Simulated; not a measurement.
# Ti4Cl8, PBE: a self-consistent calculation at fixed positions

Program: an electronic-structure code (development build), plane waves with its own PAW datasets. The cell is strained, with displaced atoms. It was generated, and needn't be a real material.

## Input

Lengths are in Å, energies in eV and positions fractional. Keys for the starting density, mixing and convergence are left out.

```yaml
crystal:
  lattice:
    - [5.391184, 3.13243, -0.029888]
    - [-3.578066, 6.237049, -0.013408]
    - [-0.019125, -0.023813, 5.933067]
  atoms:
    - { symbol: Ti, position: [0.003489, 0.002714, 0.990652] }
    - { symbol: Ti, position: [0.994189, 0.502303, 0.01274] }
    - { symbol: Ti, position: [0.485185, 0.242657, 0.991649] }
    - { symbol: Ti, position: [0.509529, 0.754616, 0.990784] }
    - { symbol: Cl, position: [0.177279, 0.247009, 0.26286] }
    - { symbol: Cl, position: [0.164874, 0.7674, 0.267075] }
    - { symbol: Cl, position: [0.67355, 0.97526, 0.259687] }
    - { symbol: Cl, position: [0.670677, 0.511356, 0.266051] }
    - { symbol: Cl, position: [0.343753, 0.993672, 0.742788] }
    - { symbol: Cl, position: [0.337114, 0.508433, 0.738606] }
    - { symbol: Cl, position: [0.848357, 0.262525, 0.73444] }
    - { symbol: Cl, position: [0.818537, 0.746837, 0.730996] }
kpoints:
  mp_grid: { grid: [3, 3, 3], shift: [0.0, 0.0, 0.5] }
magnetization:
  spin_polarized: false
scf:
  occupations: { method: fermi_dirac }
  lower_state_search: "off"
hamiltonian:
  pseudopotentials: { kind: paw }
  xc: pbe
basis:
  ecutwfc: 420
```

## Result

- Free energy: -18650.0903 eV per cell, -1554.1742 eV per atom (its zero depends on the PAW datasets)
- Energy extrapolated to zero smearing: -18649.8687 eV per cell
- Valence electrons: 104
- k-points at the start of the run: 14
- Spin: not polarised

Electrons near each atom are the smooth valence density's integral over a sphere (radii in Å: Ti 1.40, Cl 1.28). The spheres may overlap, only waves up to 11 Å⁻¹ are summed, and the values aren't ionic charges.

| Atom | Electrons |
|---|---|
| Ti 1 | 10.65 |
| Ti 2 | 10.63 |
| Ti 3 | 10.64 |
| Ti 4 | 10.77 |
| Cl 5 | 6.23 |
| Cl 6 | 6.21 |
| Cl 7 | 6.23 |
| Cl 8 | 6.22 |
| Cl 9 | 6.27 |
| Cl 10 | 6.22 |
| Cl 11 | 6.22 |
| Cl 12 | 6.23 |

Long-wave Fourier components of the smooth valence density, as its integral over the cell times exp(-iG·r), in electrons:

| h k l | d, Å | Re | Im |
|---|---|---|---|
| 0 1 0 | 7.190 | 0.93 | 1.95 |
| 1 0 0 | 6.235 | -0.35 | 0.09 |
| 0 0 1 | 5.933 | 36.7 | 0.89 |
| 1 1 0 | 4.723 | -3.58 | -2.87 |
| 1 -1 0 | 4.698 | 2.12 | -0.10 |
| 0 1 -1 | 4.585 | 0.45 | -0.56 |
| 0 1 1 | 4.568 | 1.69 | -0.18 |
| 1 0 -1 | 4.319 | -0.20 | 1.15 |
| 1 0 1 | 4.277 | -0.32 | -2.16 |
| 1 1 -1 | 3.713 | -2.61 | -1.77 |
| 1 -1 -1 | 3.692 | 1.52 | 0.26 |
| 1 1 1 | 3.678 | -1.43 | 0.82 |
| 1 -1 1 | 3.674 | -0.56 | -0.89 |
| 0 2 0 | 3.595 | -0.10 | 1.08 |

This state isn't known to be the ground state.
